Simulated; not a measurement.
# NC2O2H5, a composed functional: a self-consistent calculation at fixed positions

Program: an electronic-structure code (development build), plane waves with its own PAW datasets. The cell is strained, with displaced atoms. It was generated, and needn't be a real material.

## Input

Lengths are in Å, energies in eV and positions fractional. Keys for the starting density, mixing and convergence are left out.

```yaml
crystal:
  lattice:
    - [0.693491, 3.022131, 2.633812]
    - [2.200938, -3.184267, 2.664969]
    - [2.804327, 3.183423, -2.56671]
  atoms:
    - { symbol: "N", position: [0.448677, 0.022335, 0.939047] }
    - { symbol: C, position: [0.893232, 0.760447, 0.402747] }
    - { symbol: C, position: [0.622172, 0.72747, 0.704376] }
    - { symbol: O, position: [0.880714, 0.529151, 0.149799] }
    - { symbol: O, position: [0.064198, 0.013748, 0.495638] }
    - { symbol: H, position: [0.400906, 0.551227, 0.589551] }
    - { symbol: H, position: [0.768746, 0.611715, 0.771693] }
    - { symbol: H, position: [0.337492, 0.01141, 0.125574] }
    - { symbol: H, position: [0.268418, 0.110038, 0.833927] }
    - { symbol: H, position: [0.661498, 0.185066, 0.989421] }
kpoints:
  mp_grid: { grid: [3, 3, 3], shift: [0, 0, 0] }
magnetization:
  spin_polarized: false
scf:
  occupations: { method: cold, width: 0.0232 }
hamiltonian:
  pseudopotentials: { kind: paw }
  xc: { preset: r2scan0, exx: 0.278 }
basis:
  ecutwfc: 500
```

## Result

The hybrid ran on the mesh above. Its free energy and density were then corrected to a 5×4×4 mesh, by adding the change that an r2SCAN run showed between the two meshes.

- Free energy: -2102.6942 eV per cell, -210.2694 eV per atom (its zero depends on the PAW datasets)
- Valence electrons: 30
- k-points at the start of the run: 14
- Spin: not polarised

Electrons near each atom are the smooth valence density's integral over a sphere (radii in Å: N 1.02, C 1.06, O 0.95, H 0.66). The spheres may overlap, only waves up to 11 Å⁻¹ are summed, and the values aren't ionic charges.

| Atom | Electrons |
|---|---|
| N 1 | 5.66 |
| C 2 | 5.40 |
| C 3 | 4.63 |
| O 4 | 6.03 |
| O 5 | 5.94 |
| H 6 | 0.73 |
| H 7 | 0.96 |
| H 8 | 1.09 |
| H 9 | 0.68 |
| H 10 | 0.78 |

Long-wave Fourier components of the smooth valence density, as its integral over the cell times exp(-iG·r), in electrons:

| h k l | d, Å | Re | Im |
|---|---|---|---|
| 0 0 1 | 4.265 | -0.55 | -0.20 |
| 0 1 0 | 4.156 | 3.92 | 5.22 |
| 0 1 -1 | 4.066 | -2.43 | -7.53 |
| 1 0 0 | 3.943 | 3.35 | 3.54 |
| 1 0 1 | 3.319 | -4.81 | -5.82 |
| 1 -1 1 | 3.102 | -15.9 | 0.41 |
| 1 1 0 | 2.955 | -5.84 | -6.03 |
| 1 -1 0 | 2.775 | 1.94 | -7.31 |
| 1 1 -1 | 2.620 | -8.85 | -1.53 |
| 1 0 -1 | 2.601 | -6.81 | 6.84 |
| 0 1 1 | 2.460 | -2.85 | 0.73 |
| 0 1 -2 | 2.404 | 6.49 | -8.22 |
| 0 2 -1 | 2.345 | 1.43 | 1.37 |
| 1 -1 2 | 2.307 | 1.03 | -0.72 |

This state isn't known to be the ground state.
